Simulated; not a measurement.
# Zn2, PBE: a self-consistent calculation at fixed positions

Program: an electronic-structure code (development build), plane waves with its own PAW datasets. The system is an isolated atom, molecule or cluster in a periodic box.

## Input

Lengths are in Å, energies in eV and positions fractional. Keys for the starting density, mixing and convergence are left out.

```yaml
crystal:
  lattice:
    - [8.085332, 0.0, 0.0]
    - [0.0, 8.177455, 0.0]
    - [0.0, 0.0, 11.014852]
  atoms:
    - { symbol: Zn, position: [0.682385, 0.796766, 0.849123] }
    - { symbol: Zn, position: [0.743919, 0.715984, 0.673763] }
kpoints:
  mp_grid: { grid: [1, 1, 1], shift: [0.0, 0.0, 0.0] }
magnetization:
  spin_polarized: false
scf:
  occupations: { method: fermi_dirac }
  lower_state_search: "off"
hamiltonian:
  pseudopotentials: { kind: paw }
  xc: pbe
basis:
  ecutwfc: 420
```

## Result

- Free energy: -6634.8587 eV per cell, -3317.4293 eV per atom (its zero depends on the PAW datasets)
- Energy extrapolated to zero smearing: -6634.8586 eV per cell
- Valence electrons: 24
- k-points at the start of the run: 1
- Spin: not polarised

Electrons near each atom are the smooth valence density's integral over a sphere (radii in Å: Zn 1.40). The spheres may overlap, only waves up to 11 Å⁻¹ are summed, and the values aren't ionic charges.

| Atom | Electrons |
|---|---|
| Zn 1 | 11.16 |
| Zn 2 | 11.16 |

Long-wave Fourier components of the smooth valence density, as its integral over the cell times exp(-iG·r), in electrons:

| h k l | d, Å | Re | Im |
|---|---|---|---|
| 0 0 1 | 11.015 | 1.41 | 19.6 |
| 0 1 0 | 8.178 | 0.88 | 21.9 |
| 1 0 0 | 8.085 | -5.09 | 21.6 |
| 0 1 1 | 6.566 | -14.9 | 1.68 |
| 0 1 -1 | 6.566 | 21.0 | 0.67 |
| 1 0 1 | 6.518 | -20.2 | -3.26 |
| 1 0 -1 | 6.518 | 15.2 | 4.77 |
| 1 1 0 | 5.750 | -21.0 | -4.07 |
| 1 -1 0 | 5.750 | 18.5 | 5.16 |
| 0 0 2 | 5.507 | -9.27 | 1.34 |
| 1 1 1 | 5.097 | 2.03 | -16.9 |
| 1 1 -1 | 5.097 | -4.77 | 17.7 |
| 1 -1 1 | 5.097 | -4.11 | 20.3 |
| 1 -1 -1 | 5.097 | 3.75 | -10.5 |

This state isn't known to be the ground state.
